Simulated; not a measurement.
# Ba8O2Sb4, r2SCAN: a self-consistent calculation at fixed positions

Program: an electronic-structure code (development build), plane waves with its own PAW datasets. The cell is a slab in vacuum. It was generated, and needn't be a real material.

## Input

Lengths are in Å, energies in eV and positions fractional. Keys for the starting density, mixing and convergence are left out.

```yaml
crystal:
  lattice:
    - [12.602834, 0.0, 0.0]
    - [1.14669, 5.195799, 0.0]
    - [0.0, 0.0, 16.424606]
  atoms:
    - { symbol: Ba, position: [0.280946, 0.340235, 0.059774] }
    - { symbol: Ba, position: [0.987842, 0.464637, 0.301679] }
    - { symbol: Ba, position: [0.589116, 0.687086, 0.051704] }
    - { symbol: Ba, position: [0.308222, 0.779471, 0.289422] }
    - { symbol: O, position: [0.778406, 0.584946, 0.177243] }
    - { symbol: O, position: [0.499732, 0.666773, 0.416376] }
    - { symbol: Sb, position: [0.50449, 0.215483, 0.193422] }
    - { symbol: Sb, position: [0.202923, 0.358088, 0.42867] }
    - { symbol: Sb, position: [0.093803, 0.913675, 0.145] }
    - { symbol: Sb, position: [0.792742, 0.019935, 0.390081] }
    - { symbol: Ba, position: [0.787192, 0.03958, 0.176218] }
    - { symbol: Ba, position: [0.501066, 0.171997, 0.414832] }
    - { symbol: Ba, position: [0.953125, 0.526709, 0.050738] }
    - { symbol: Ba, position: [0.645869, 0.605542, 0.293048] }
kpoints:
  mp_grid: { grid: [2, 4, 1], shift: [0.0, 0.5, 0.0] }
magnetization:
  spin_polarized: false
scf:
  occupations: { method: fermi_dirac, width: 0.0111 }
  lower_state_search: "off"
hamiltonian:
  pseudopotentials: { kind: paw }
  xc: r2scan
basis:
  ecutwfc: 500
```

## Result

- Free energy: -74859.3246 eV per cell, -5347.0946 eV per atom (its zero depends on the PAW datasets)
- Energy extrapolated to zero smearing: -74859.3182 eV per cell
- Valence electrons: 152
- k-points at the start of the run: 4
- Spin: not polarised

Electrons near each atom are the smooth valence density's integral over a sphere (radii in Å: Ba 1.40, O 0.95, Sb 1.40). The spheres may overlap, only waves up to 11 Å⁻¹ are summed, and the values aren't ionic charges.

| Atom | Electrons |
|---|---|
| Ba 1 | 7.31 |
| Ba 2 | 7.32 |
| Ba 3 | 7.29 |
| Ba 4 | 7.31 |
| O 5 | 5.60 |
| O 6 | 5.53 |
| Sb 7 | 13.18 |
| Sb 8 | 13.00 |
| Sb 9 | 13.13 |
| Sb 10 | 13.06 |
| Ba 11 | 7.43 |
| Ba 12 | 7.36 |
| Ba 13 | 7.33 |
| Ba 14 | 7.43 |

Long-wave Fourier components of the smooth valence density, as its integral over the cell times exp(-iG·r), in electrons:

| h k l | d, Å | Re | Im |
|---|---|---|---|
| 0 0 1 | 16.425 | 1.57 | -100 |
| 1 0 0 | 12.307 | -6.88 | 5.36 |
| 1 0 1 | 9.849 | 17.0 | 6.98 |
| 1 0 -1 | 9.849 | -0.08 | -2.64 |
| 0 0 2 | 8.212 | -6.20 | 0.42 |
| 1 0 2 | 6.831 | 1.55 | -20.4 |
| 1 0 -2 | 6.831 | 3.00 | -3.56 |
| 2 0 0 | 6.153 | -0.60 | -9.05 |
| 2 0 1 | 5.762 | 6.00 | -3.84 |
| 2 0 -1 | 5.762 | 16.6 | -2.81 |
| 0 0 3 | 5.475 | -5.92 | -36.7 |
| 1 1 0 | 5.205 | -10.1 | 15.5 |
| 0 1 0 | 5.196 | -2.98 | -5.76 |
| 1 0 3 | 5.002 | -6.48 | -0.84 |

This state isn't known to be the ground state.
